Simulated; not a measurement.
# Bi2K6, a composed functional: a self-consistent calculation at fixed positions

Program: an electronic-structure code (development build), plane waves with its own PAW datasets. The cell is strained, with displaced atoms. It was generated, and needn't be a real material.

## Input

Lengths are in Å, energies in eV and positions fractional. Keys for the starting density, mixing and convergence are left out.

```yaml
crystal:
  lattice:
    - [3.181569, 5.282911, -0.188694]
    - [-3.115787, 5.244932, -0.105419]
    - [-0.147368, -0.3005, 11.097772]
  atoms:
    - { symbol: Bi, position: [0.327166, 0.341119, 0.234623] }
    - { symbol: Bi, position: [0.693768, 0.646248, 0.755164] }
    - { symbol: K, position: [0.993986, 0.997085, 0.254772] }
    - { symbol: K, position: [0.063299, 0.979829, 0.766422] }
    - { symbol: K, position: [0.353718, 0.299285, 0.582633] }
    - { symbol: K, position: [0.646335, 0.727151, 0.078401] }
    - { symbol: K, position: [0.288431, 0.333774, 0.895267] }
    - { symbol: K, position: [0.664595, 0.632342, 0.413543] }
kpoints:
  mp_grid: { grid: [2, 2, 1], shift: [0, 0, 0] }
magnetization:
  spin_polarized: false
scf:
  occupations: { method: fermi_dirac }
hamiltonian:
  pseudopotentials: { kind: paw }
  xc: { preset: r2scan0, exx: 0.324 }
basis:
  ecutwfc: 500
```

## Result

The hybrid ran on the mesh above. Its free energy and density were then corrected to a 4×4×2 mesh, by adding the change that an r2SCAN run showed between the two meshes.

- Free energy: -34073.9270 eV per cell, -4259.2409 eV per atom (its zero depends on the PAW datasets)
- Valence electrons: 84
- k-points at the start of the run: 4
- Spin: not polarised

Electrons near each atom are the smooth valence density's integral over a sphere (radii in Å: Bi 1.40, K 1.40). The spheres may overlap, only waves up to 11 Å⁻¹ are summed, and the values aren't ionic charges.

| Atom | Electrons |
|---|---|
| Bi 1 | 12.89 |
| Bi 2 | 12.91 |
| K 3 | 7.83 |
| K 4 | 7.84 |
| K 5 | 7.81 |
| K 6 | 7.82 |
| K 7 | 7.83 |
| K 8 | 7.81 |

Long-wave Fourier components of the smooth valence density, as the integral over the cell of the density times exp(-iG·r), in electrons:

| h k l | d, Å | Re | Im |
|---|---|---|---|
| 0 0 1 | 11.082 | 2.06 | 0.98 |
| 0 0 2 | 5.541 | -26.5 | 1.41 |
| 1 0 0 | 5.428 | -10.5 | -2.57 |
| 0 1 0 | 5.375 | -11.7 | -0.17 |
| 1 1 0 | 5.258 | -15.0 | -2.26 |
| 1 0 -1 | 4.976 | 7.81 | -3.23 |
| 1 1 -1 | 4.854 | -14.2 | 3.11 |
| 0 1 -1 | 4.847 | 9.12 | 3.18 |
| 0 1 1 | 4.825 | -5.47 | 0.84 |
| 1 0 1 | 4.780 | -4.70 | -0.14 |
| 1 1 1 | 4.653 | 7.44 | -1.81 |
| 1 0 -2 | 3.980 | -8.43 | -1.74 |
| 1 1 -2 | 3.923 | -12.0 | -3.30 |
| 0 1 -2 | 3.869 | -3.61 | 2.61 |

This state isn't known to be the ground state.
